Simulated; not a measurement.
# O3TiLa, HSE06: a self-consistent calculation at fixed positions

Program: an electronic-structure code (development build), plane waves with its own PAW datasets. The cell is strained, with displaced atoms. It was generated, and needn't be a real material.

## Input

Lengths are in Å, energies in eV and positions fractional. Keys for the starting density, mixing and convergence are left out.

```yaml
crystal:
  lattice:
    - [3.986773, 0.04263, -0.017017]
    - [0.04263, 3.974225, 0.104916]
    - [-0.017017, 0.104916, 3.859456]
  atoms:
    - { symbol: O, position: [0.488665, 0.521074, 0.01035] }
    - { symbol: O, position: [0.98589, 0.499455, 0.551114] }
    - { symbol: O, position: [0.492396, 0.01833, 0.501287] }
    - { symbol: Ti, position: [0.460476, 0.475266, 0.492161], spin: 1.0 }
    - { symbol: La, position: [0.017027, 0.022732, 0.033605] }
kpoints:
  mp_grid: { grid: [5, 5, 5], shift: [0, 0, 0] }
magnetization:
  spin_polarized: true
scf:
  occupations: { method: gaussian, width: 0.0159 }
hamiltonian:
  pseudopotentials: { kind: paw }
  xc: hse06
basis:
  ecutwfc: 420
```

## Result

- Free energy: -10463.3315 eV per cell, -2092.6663 eV per atom (its zero depends on the PAW datasets)
- Energy extrapolated to zero smearing: -10463.3315 eV per cell
- Valence electrons: 41
- k-points at the start of the run: 63
- Spin: collinear
- Total spin moment of the cell: about 1.0 μB

Electrons near each atom are the smooth valence density's integral over a sphere (radii in Å: O 0.95, Ti 1.40, La 1.40). The spheres may overlap, only waves up to 11 Å⁻¹ are summed, and the values aren't ionic charges. The spin moments are the program's own, from other spheres that don't overlap.

| Atom | Electrons | Spin moment, μB |
|---|---|---|
| O 1 | 5.81 | -0.01 |
| O 2 | 5.78 | 0.01 |
| O 3 | 5.80 | 0.01 |
| Ti 4 | 12.31 | 0.52 |
| La 5 | 8.06 | 0.05 |

Long-wave Fourier components of the smooth valence density, as its integral over the cell times exp(-iG·r), in electrons:

| h k l | d, Å | Re | Im |
|---|---|---|---|
| 1 0 0 | 3.986 | -7.84 | -2.95 |
| 0 1 0 | 3.969 | -8.02 | -2.11 |
| 0 0 1 | 3.855 | -7.99 | -0.28 |
| 1 1 0 | 2.844 | 5.54 | 1.47 |
| 0 1 1 | 2.843 | 5.75 | 0.20 |
| 1 0 -1 | 2.784 | 6.29 | -0.37 |
| 1 -1 0 | 2.782 | 5.88 | 0.56 |
| 1 0 1 | 2.758 | 5.45 | 2.08 |
| 0 1 -1 | 2.694 | 5.38 | 3.02 |
| 1 1 1 | 2.324 | 7.83 | -5.18 |
| 1 -1 -1 | 2.305 | 6.93 | 3.35 |
| 1 1 -1 | 2.255 | 7.26 | -0.80 |
| 1 -1 1 | 2.210 | 6.90 | -0.91 |
| 2 0 0 | 1.993 | 14.6 | 3.24 |

This state isn't known to be the ground state. A hybrid can settle in a wrong state on a partly filled d or f shell, so these values are doubtful.
